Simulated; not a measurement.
# Ag4Se5As2, a composed functional: a self-consistent calculation at fixed positions

Program: an electronic-structure code (development build), plane waves with its own PAW datasets. The cell is a crystal's, with a point defect. It was generated, and needn't be a real material.

## Input

Lengths are in Å, energies in eV and positions fractional. Keys for the starting density, mixing and convergence are left out.

```yaml
crystal:
  lattice:
    - [3.411209, 5.515589, 0.191883]
    - [3.613908, -5.634454, 0.010154]
    - [3.087902, -0.165811, -6.931994]
  atoms:
    - { symbol: Ag, position: [0.480624, 0.936813, 0.86771] }
    - { symbol: Ag, position: [0.951552, 0.489299, 0.370618] }
    - { symbol: Se, position: [0.815548, 0.056488, 0.552138] }
    - { symbol: Se, position: [0.056141, 0.809114, 0.060284] }
    - { symbol: Ag, position: [0.129586, 0.263198, 0.908785] }
    - { symbol: Ag, position: [0.275176, 0.152142, 0.402613] }
    - { symbol: As, position: [0.603138, 0.801427, 0.401444] }
    - { symbol: As, position: [0.802139, 0.610903, 0.896028] }
    - { symbol: Se, position: [0.735327, 0.214704, 0.033686] }
    - { symbol: Se, position: [0.214431, 0.748237, 0.531125] }
    - { symbol: Se, position: [0.500473, 0.418841, 0.597927] }
kpoints:
  mp_grid: { grid: [3, 3, 3], shift: [0.5, 0.0, 0.5] }
magnetization:
  spin_polarized: false
scf:
  occupations: { method: fermi_dirac }
  lower_state_search: "off"
hamiltonian:
  pseudopotentials: { kind: paw }
  xc: { exchange: r2scan, correlation: pbe }
total_charge: -1
basis:
  ecutwfc: 500
```

## Result

- Free energy: -67521.3224 eV per cell, -6138.3020 eV per atom (its zero depends on the PAW datasets)
- Energy extrapolated to zero smearing: -67521.2654 eV per cell
- Valence electrons: 187
- k-points at the start of the run: 14
- Spin: not polarised

Electrons near each atom are the smooth valence density's integral over a sphere (radii in Å: Ag 1.40, Se 1.40, As 1.40). The spheres may overlap, only waves up to 11 Å⁻¹ are summed, and the values aren't ionic charges.

| Atom | Electrons |
|---|---|
| Ag 1 | 18.05 |
| Ag 2 | 18.13 |
| Se 3 | 15.21 |
| Se 4 | 15.21 |
| Ag 5 | 18.06 |
| Ag 6 | 18.04 |
| As 7 | 14.14 |
| As 8 | 13.93 |
| Se 9 | 15.18 |
| Se 10 | 15.21 |
| Se 11 | 15.16 |

Long-wave Fourier components of the smooth valence density, as its integral over the cell times exp(-iG·r), in electrons:

| h k l | d, Å | Re | Im |
|---|---|---|---|
| 0 0 1 | 7.015 | -12.5 | 7.66 |
| 0 1 0 | 5.661 | 10.1 | -2.45 |
| 1 -1 0 | 5.570 | -14.8 | -6.58 |
| 1 0 0 | 5.567 | 8.62 | 3.06 |
| 0 1 1 | 5.423 | 9.36 | -2.69 |
| 1 0 1 | 5.214 | 14.3 | -5.34 |
| 1 -1 -1 | 4.435 | -0.56 | -16.0 |
| 1 -1 1 | 4.293 | -18.7 | -2.66 |
| 1 0 -1 | 3.824 | 14.6 | 26.6 |
| 0 1 -1 | 3.806 | 3.91 | -7.87 |
| 0 1 2 | 3.593 | 13.6 | -2.13 |
| 0 0 2 | 3.507 | 58.8 | 38.4 |
| 1 1 1 | 3.498 | -7.59 | 0.28 |
| 1 0 2 | 3.493 | 19.0 | 2.93 |

This state isn't known to be the ground state.
